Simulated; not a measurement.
# LiEu2OsN6, PBE: a self-consistent calculation at fixed positions

Program: an electronic-structure code (development build), plane waves with its own PAW datasets. The cell is a known structure type with other elements put in, at an estimated volume. It was generated, and needn't be a real material.

## Input

Lengths are in Å, energies in eV and positions fractional. Keys for the starting density, mixing and convergence are left out.

```yaml
crystal:
  lattice:
    - [0.0, 3.97066882, 3.97066882]
    - [3.97066882, 0.0, 3.97066882]
    - [3.97066882, 3.97066882, 0.0]
  atoms:
    - { symbol: Li, position: [0.5, 0.5, 0.5] }
    - { symbol: Eu, position: [0.25, 0.25, 0.25] }
    - { symbol: Eu, position: [0.75, 0.75, 0.75] }
    - { symbol: Os, position: [0.0, 0.0, 0.0] }
    - { symbol: "N", position: [0.767, 0.233, 0.233] }
    - { symbol: "N", position: [0.233, 0.767, 0.233] }
    - { symbol: "N", position: [0.233, 0.767, 0.767] }
    - { symbol: "N", position: [0.767, 0.233, 0.767] }
    - { symbol: "N", position: [0.233, 0.233, 0.767] }
    - { symbol: "N", position: [0.767, 0.767, 0.233] }
kpoints:
  mp_grid: { grid: [4, 4, 4], shift: [0.0, 0.0, 0.0] }
magnetization:
  spin_polarized: true
scf:
  occupations: { method: fermi_dirac }
hamiltonian:
  pseudopotentials: { kind: paw }
  xc: pbe
basis:
  ecutwfc: 420
```

## Result

- Free energy: -31422.8734 eV per cell, -3142.2873 eV per atom (its zero depends on the PAW datasets)
- Energy extrapolated to zero smearing: -31422.7103 eV per cell
- Valence electrons: 83
- k-points at the start of the run: 8
- Spin: collinear
- Total spin moment of the cell: about 10.0 μB

Electrons near each atom are the smooth valence density's integral over a sphere (radii in Å: Li 1.40, Eu 1.40, Os 1.40, N 1.02). The spheres may overlap, only waves up to 11 Å⁻¹ are summed, and the values aren't ionic charges. The spin moments are the program's own, from other spheres that don't overlap.

| Atom | Electrons | Spin moment, μB |
|---|---|---|
| Li 1 | 3.50 | 0.00 |
| Eu 2 | 14.63 | 6.39 |
| Eu 3 | 14.63 | 6.39 |
| Os 4 | 16.85 | 0.12 |
| N 5 | 4.84 | -0.42 |
| N 6 | 4.84 | -0.42 |
| N 7 | 4.84 | -0.42 |
| N 8 | 4.84 | -0.42 |
| N 9 | 4.84 | -0.42 |
| N 10 | 4.84 | -0.42 |

Long-wave Fourier components of the smooth valence density, as its integral over the cell times exp(-iG·r), in electrons:

| h k l | d, Å | Re | Im |
|---|---|---|---|
| 0 0 1 | 4.585 | 12.3 | 0.00 |
| 0 1 0 | 4.585 | 12.3 | 0.00 |
| 1 0 0 | 4.585 | 12.3 | 0.00 |
| 1 1 1 | 4.585 | 12.3 | 0.00 |
| 0 1 1 | 3.971 | -1.99 | 0.00 |
| 1 0 1 | 3.971 | -1.99 | 0.00 |
| 1 1 0 | 3.971 | -1.99 | 0.00 |
| 0 1 -1 | 2.808 | 22.1 | 0.00 |
| 1 0 -1 | 2.808 | 22.1 | 0.00 |
| 1 1 2 | 2.808 | 22.1 | 0.00 |
| 1 2 1 | 2.808 | 22.1 | 0.00 |
| 1 -1 0 | 2.808 | 22.1 | 0.00 |
| 2 1 1 | 2.808 | 22.1 | 0.00 |
| 0 1 2 | 2.394 | 4.55 | 0.00 |

This state isn't known to be the ground state.
